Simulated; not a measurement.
# Se8Hg2Y4, PBE: a self-consistent calculation at fixed positions

Program: an electronic-structure code (development build), plane waves with its own PAW datasets. The cell is a slab in vacuum. It was generated, and needn't be a real material.

## Input

Lengths are in Å, energies in eV and positions fractional. Keys for the starting density, mixing and convergence are left out.

```yaml
crystal:
  lattice:
    - [5.841952, 0.0, 0.0]
    - [2.680949, -6.657428, 0.0]
    - [0.0, 0.0, 25.42401301]
  atoms:
    - { symbol: Se, position: [0.306293, 0.991044, 0.426459] }
    - { symbol: Se, position: [0.049037, 0.357218, 0.64632755] }
    - { symbol: Se, position: [0.533602, 0.422734, 0.3625843] }
    - { symbol: Se, position: [0.309841, 0.778863, 0.57026925] }
    - { symbol: Se, position: [0.922417, 0.759349, 0.31632104] }
    - { symbol: Se, position: [0.702035, 0.123883, 0.52503972] }
    - { symbol: Se, position: [0.016855, 0.605174, 0.4824042] }
    - { symbol: Se, position: [0.762626, 0.01929, 0.68367896] }
    - { symbol: Hg, position: [0.965329, 0.104906, 0.34373804] }
    - { symbol: Hg, position: [0.78696, 0.461397, 0.55832174] }
    - { symbol: "Y", position: [0.689456, 0.657671, 0.41223997] }
    - { symbol: "Y", position: [0.485973, 0.057799, 0.60505942] }
    - { symbol: "Y", position: [0.384515, 0.304013, 0.44749561] }
    - { symbol: "Y", position: [0.187757, 0.669991, 0.65263943] }
kpoints:
  mp_grid: { grid: [4, 3, 1], shift: [0.5, 0.0, 0.0] }
magnetization:
  spin_polarized: false
scf:
  occupations: { method: fermi_dirac }
hamiltonian:
  pseudopotentials: { kind: paw }
  xc: pbe
basis:
  ecutwfc: 420
efield:
  axis: 3
  dipole_correction: true
```

## Result

- Free energy: -86785.6335 eV per cell, -6198.9738 eV per atom (its zero depends on the PAW datasets)
- Energy extrapolated to zero smearing: -86785.6068 eV per cell
- Valence electrons: 212
- k-points at the start of the run: 6
- Spin: not polarised

Electrons near each atom are the smooth valence density's integral over a sphere (radii in Å: Se 1.40, Hg 1.40, Y 1.40). The spheres may overlap, only waves up to 11 Å⁻¹ are summed, and the values aren't ionic charges.

| Atom | Electrons |
|---|---|
| Se 1 | 15.18 |
| Se 2 | 15.07 |
| Se 3 | 15.15 |
| Se 4 | 15.17 |
| Se 5 | 14.80 |
| Se 6 | 15.14 |
| Se 7 | 15.19 |
| Se 8 | 15.05 |
| Hg 9 | 18.45 |
| Hg 10 | 18.50 |
| Y 11 | 9.05 |
| Y 12 | 9.05 |
| Y 13 | 9.13 |
| Y 14 | 8.95 |

Long-wave Fourier components of the smooth valence density, as its integral over the cell times exp(-iG·r), in electrons:

| h k l | d, Å | Re | Im |
|---|---|---|---|
| 0 0 1 | 25.424 | -157 | -2.12 |
| 0 0 2 | 12.712 | 40.7 | 0.11 |
| 0 0 3 | 8.475 | 39.9 | 6.20 |
| 0 1 0 | 6.657 | 2.74 | -3.06 |
| 0 1 1 | 6.440 | 9.63 | 3.40 |
| 0 1 -1 | 6.440 | -0.70 | 3.30 |
| 0 0 4 | 6.356 | -39.5 | -12.7 |
| 0 1 2 | 5.898 | -17.1 | 2.52 |
| 0 1 -2 | 5.898 | -14.5 | -5.55 |
| 1 0 0 | 5.419 | 19.2 | 19.2 |
| 1 0 1 | 5.300 | -3.16 | -12.1 |
| 1 0 -1 | 5.300 | -7.17 | -7.19 |
| 1 1 0 | 5.277 | 7.54 | 9.41 |
| 0 1 3 | 5.235 | 7.74 | -13.3 |

This state isn't known to be the ground state.
